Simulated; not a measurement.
# Zn2Mn4O8, r2SCAN +U: a self-consistent calculation at fixed positions

Program: an electronic-structure code (development build), plane waves with its own PAW datasets. The cell is strained, with displaced atoms. It was generated, and needn't be a real material.

## Input

Lengths are in Å, energies in eV and positions fractional. Keys for the starting density, mixing and convergence are left out.

```yaml
crystal:
  lattice:
    - [0.117092, 5.700957, 0.084358]
    - [5.68495, 0.117092, -0.017316]
    - [2.914996, 2.840942, -4.480405]
  atoms:
    - { symbol: Zn, position: [0.964867, 0.988221, 0.032231] }
    - { symbol: Zn, position: [0.765126, 0.159192, 0.557392] }
    - { symbol: Mn, position: [0.900326, 0.6335, 0.730763] }
    - { symbol: Mn, position: [0.376125, 0.609054, 0.261319] }
    - { symbol: Mn, position: [0.402777, 0.635159, 0.754781] }
    - { symbol: Mn, position: [0.325078, 0.1032, 0.272877] }
    - { symbol: O, position: [0.592337, 0.391215, 0.274803] }
    - { symbol: O, position: [0.119585, 0.39906, 0.753654] }
    - { symbol: O, position: [0.196832, 0.418308, 0.163137] }
    - { symbol: O, position: [0.177081, 0.870588, 0.702419] }
    - { symbol: O, position: [0.199495, 0.876254, 0.172758] }
    - { symbol: O, position: [0.627668, 0.401152, 0.752689] }
    - { symbol: O, position: [0.567365, 0.850843, 0.331657] }
    - { symbol: O, position: [0.599514, 0.860349, 0.792499] }
kpoints:
  mp_grid: { grid: [4, 4, 4], shift: [0.0, 0.0, 0.5] }
magnetization:
  spin_polarized: false
scf:
  occupations: { method: fermi_dirac, width: 0.0501 }
  lower_state_search: "off"
hamiltonian:
  pseudopotentials: { kind: paw }
  xc: r2scan
  hubbard:
    projectors: all-electron-ortho-atomic
    sites: [{ species: Mn, l: d, u: 3.95, j: 0.94 }]
basis:
  ecutwfc: 500
```

## Result

- Free energy: -26799.6771 eV per cell, -1914.2627 eV per atom (its zero depends on the PAW datasets)
- Energy extrapolated to zero smearing: -26799.6756 eV per cell
- Valence electrons: 132
- k-points at the start of the run: 32
- Spin: not polarised

Electrons near each atom are the smooth valence density's integral over a sphere (radii in Å: Zn 1.40, Mn 1.40, O 0.95). The spheres may overlap, only waves up to 11 Å⁻¹ are summed, and the values aren't ionic charges.

| Atom | Electrons |
|---|---|
| Zn 1 | 11.72 |
| Zn 2 | 12.67 |
| Mn 3 | 14.98 |
| Mn 4 | 15.83 |
| Mn 5 | 16.11 |
| Mn 6 | 15.17 |
| O 7 | 5.72 |
| O 8 | 5.76 |
| O 9 | 5.82 |
| O 10 | 5.78 |
| O 11 | 5.83 |
| O 12 | 5.74 |
| O 13 | 5.77 |
| O 14 | 6.04 |

Eigenvalues of the Hubbard occupation matrices (for one spin):

- Mn 3 3d: 0.14 0.23 0.33 0.97 0.99
- Mn 4 3d: 0.17 0.22 0.31 0.95 0.99
- Mn 5 3d: 0.18 0.23 0.31 0.93 0.98
- Mn 6 3d: 0.18 0.21 0.30 0.98 0.99

Long-wave Fourier components of the smooth valence density, as the integral over the cell of the density times exp(-iG·r), in electrons:

| h k l | d, Å | Re | Im |
|---|---|---|---|
| 1 0 0 | 4.883 | -11.9 | -14.3 |
| 0 1 1 | 4.823 | -12.2 | -9.91 |
| 0 1 0 | 4.793 | -4.39 | 15.2 |
| 1 0 1 | 4.752 | -14.0 | 6.32 |
| 0 0 1 | 4.512 | -1.46 | 3.28 |
| 1 1 1 | 4.108 | -0.32 | -1.37 |
| 1 -1 0 | 3.942 | 2.12 | 8.14 |
| 1 1 0 | 3.063 | 17.6 | -1.15 |
| 1 1 2 | 3.013 | 16.8 | -1.61 |
| 1 -1 -1 | 3.007 | 16.1 | 8.26 |
| 1 -1 1 | 2.932 | 12.1 | -8.07 |
| 2 0 1 | 2.848 | 15.3 | 7.25 |
| 0 2 1 | 2.841 | 13.9 | 2.54 |
| 1 0 -1 | 2.694 | 28.9 | -20.9 |

This state isn't known to be the ground state. Spin polarisation was switched off, and a magnetic state may lie much lower.
